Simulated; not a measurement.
# Te4K4Mn2, a composed functional: a self-consistent calculation at fixed positions

Program: an electronic-structure code (development build), plane waves with its own PAW datasets. The cell is strained, with displaced atoms. It was generated, and needn't be a real material.

## Input

Lengths are in Å, energies in eV and positions fractional. Keys for the starting density, mixing and convergence are left out.

```yaml
crystal:
  lattice:
    - [-0.048459, -0.017504, 6.906913]
    - [7.471544, -0.020596, -0.052725]
    - [3.740578, 7.064773, -3.49778]
  atoms:
    - { symbol: Te, position: [0.907847, 0.318695, 0.769864] }
    - { symbol: Te, position: [0.101908, 0.675715, 0.219127] }
    - { symbol: Te, position: [0.631337, 0.107981, 0.222218] }
    - { symbol: Te, position: [0.385287, 0.894716, 0.78864] }
    - { symbol: K, position: [0.163334, 0.180078, 0.288333] }
    - { symbol: K, position: [0.858065, 0.808371, 0.708675] }
    - { symbol: K, position: [0.351759, 0.455318, 0.722713] }
    - { symbol: K, position: [0.635265, 0.542335, 0.299181] }
    - { symbol: Mn, position: [0.223804, 0.026708, 0.984711] }
    - { symbol: Mn, position: [0.73779, 0.023389, 0.975002] }
kpoints:
  mp_grid: { grid: [3, 3, 3], shift: [0.0, 0.5, 0.5] }
magnetization:
  spin_polarized: false
scf:
  occupations: { method: fermi_dirac, width: 0.1436 }
  lower_state_search: "off"
hamiltonian:
  pseudopotentials: { kind: paw }
  xc: { exchange: rpbe, correlation: lda }
basis:
  ecutwfc: 420
```

## Result

- Free energy: -42308.4272 eV per cell, -4230.8427 eV per atom (its zero depends on the PAW datasets)
- Energy extrapolated to zero smearing: -42307.9093 eV per cell
- Valence electrons: 130
- k-points at the start of the run: 14
- Spin: not polarised

Electrons near each atom are the smooth valence density's integral over a sphere (radii in Å: Te 1.40, K 1.40, Mn 1.40). The spheres may overlap, only waves up to 11 Å⁻¹ are summed, and the values aren't ionic charges.

| Atom | Electrons |
|---|---|
| Te 1 | 14.26 |
| Te 2 | 14.16 |
| Te 3 | 14.17 |
| Te 4 | 14.18 |
| K 5 | 7.84 |
| K 6 | 7.84 |
| K 7 | 7.85 |
| K 8 | 7.84 |
| Mn 9 | 14.13 |
| Mn 10 | 14.06 |

Long-wave Fourier components of the smooth valence density, as its integral over the cell times exp(-iG·r), in electrons:

| h k l | d, Å | Re | Im |
|---|---|---|---|
| 0 0 1 | 7.066 | 30.6 | 3.58 |
| 0 1 0 | 6.620 | 28.4 | -4.59 |
| 0 1 1 | 6.590 | 30.5 | -0.21 |
| 1 0 -1 | 6.218 | -1.16 | -2.57 |
| 1 0 0 | 6.192 | 3.30 | -0.51 |
| 1 -1 -1 | 5.107 | 2.15 | 0.82 |
| 1 1 0 | 5.036 | -0.11 | 0.64 |
| 1 -1 0 | 4.139 | -20.5 | 1.43 |
| 1 -1 -2 | 4.139 | 24.8 | -3.13 |
| 1 1 -1 | 4.116 | -22.6 | 2.16 |
| 1 1 1 | 4.087 | 24.9 | -1.16 |
| 0 1 -1 | 3.995 | 27.8 | -5.72 |
| 0 1 2 | 3.975 | 27.3 | 4.34 |
| 1 0 -2 | 3.901 | -2.57 | 4.11 |

This state isn't known to be the ground state.
